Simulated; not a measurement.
# B2YIr3, a composed functional +U: a self-consistent calculation at fixed positions

Program: an electronic-structure code (development build), plane waves with its own PAW datasets. The cell matches entry 1510727 of the Crystallography Open Database, at 0.992 times its volume per atom.

## Input

Lengths are in Å, energies in eV and positions fractional. Keys for the starting density, mixing and convergence are left out.

```yaml
crystal:
  lattice:
    - [2.7088595, 4.68664609, 0.0]
    - [2.7088595, -4.68664609, 0.0]
    - [0.02049597, 0.0, -3.09078275]
  atoms:
    - { symbol: B, position: [0.332, 0.668, 0.0] }
    - { symbol: B, position: [0.668, 0.332, 0.0] }
    - { symbol: "Y", position: [0.0, 0.0, 0.0] }
    - { symbol: Ir, position: [0.5, 0.0, 0.5] }
    - { symbol: Ir, position: [0.0, 0.5, 0.5] }
    - { symbol: Ir, position: [0.5, 0.5, 0.5] }
kpoints:
  mp_grid: { grid: [4, 4, 6], shift: [0.0, 0.0, 0.5] }
magnetization:
  spin_polarized: true
scf:
  occupations: { method: cold, width: 0.0516 }
hamiltonian:
  pseudopotentials: { kind: paw }
  xc: { exchange: r2scan, correlation: pbe }
  hubbard:
    projectors: all-electron-ortho-atomic
    sites: [{ species: Ir, l: d, u_eff: 3.45 }]
basis:
  ecutwfc: 500
```

## Result

- Free energy: -40008.8002 eV per cell, -6668.1334 eV per atom (its zero depends on the PAW datasets)
- Energy extrapolated to zero smearing: -40008.8009 eV per cell
- Valence electrons: 68
- k-points at the start of the run: 30
- Spin: collinear
- Total spin moment of the cell: about 0.0 μB

Electrons near each atom are the smooth valence density's integral over a sphere (radii in Å: B 1.15, Y 1.40, Ir 1.40). The spheres may overlap, only waves up to 11 Å⁻¹ are summed, and the values aren't ionic charges. The spin moments are the program's own, from other spheres that don't overlap.

| Atom | Electrons | Spin moment, μB |
|---|---|---|
| B 1 | 3.22 | 0.00 |
| B 2 | 3.22 | 0.00 |
| Y 3 | 8.88 | 0.00 |
| Ir 4 | 16.51 | 0.00 |
| Ir 5 | 16.51 | 0.00 |
| Ir 6 | 16.49 | -0.01 |

Long-wave Fourier components of the smooth valence density, as its integral over the cell times exp(-iG·r), in electrons:

| h k l | d, Å | Re | Im |
|---|---|---|---|
| 0 1 0 | 4.691 | -7.94 | 0.00 |
| 1 0 0 | 4.691 | -7.94 | 0.00 |
| 1 -1 0 | 4.687 | -8.03 | 0.00 |
| 0 0 1 | 3.091 | -22.7 | 0.00 |
| 1 1 0 | 2.709 | -2.39 | 0.00 |
| 1 -2 0 | 2.707 | -2.39 | 0.00 |
| 2 -1 0 | 2.707 | -2.39 | 0.00 |
| 0 1 1 | 2.588 | 11.8 | 0.00 |
| 1 0 1 | 2.588 | 11.8 | 0.00 |
| 1 -1 1 | 2.580 | 11.7 | 0.00 |
| 1 -1 -1 | 2.580 | 11.7 | 0.00 |
| 0 1 -1 | 2.574 | 11.7 | 0.00 |
| 1 0 -1 | 2.574 | 11.7 | 0.00 |
| 0 2 0 | 2.345 | 25.1 | 0.00 |

This state isn't known to be the ground state.
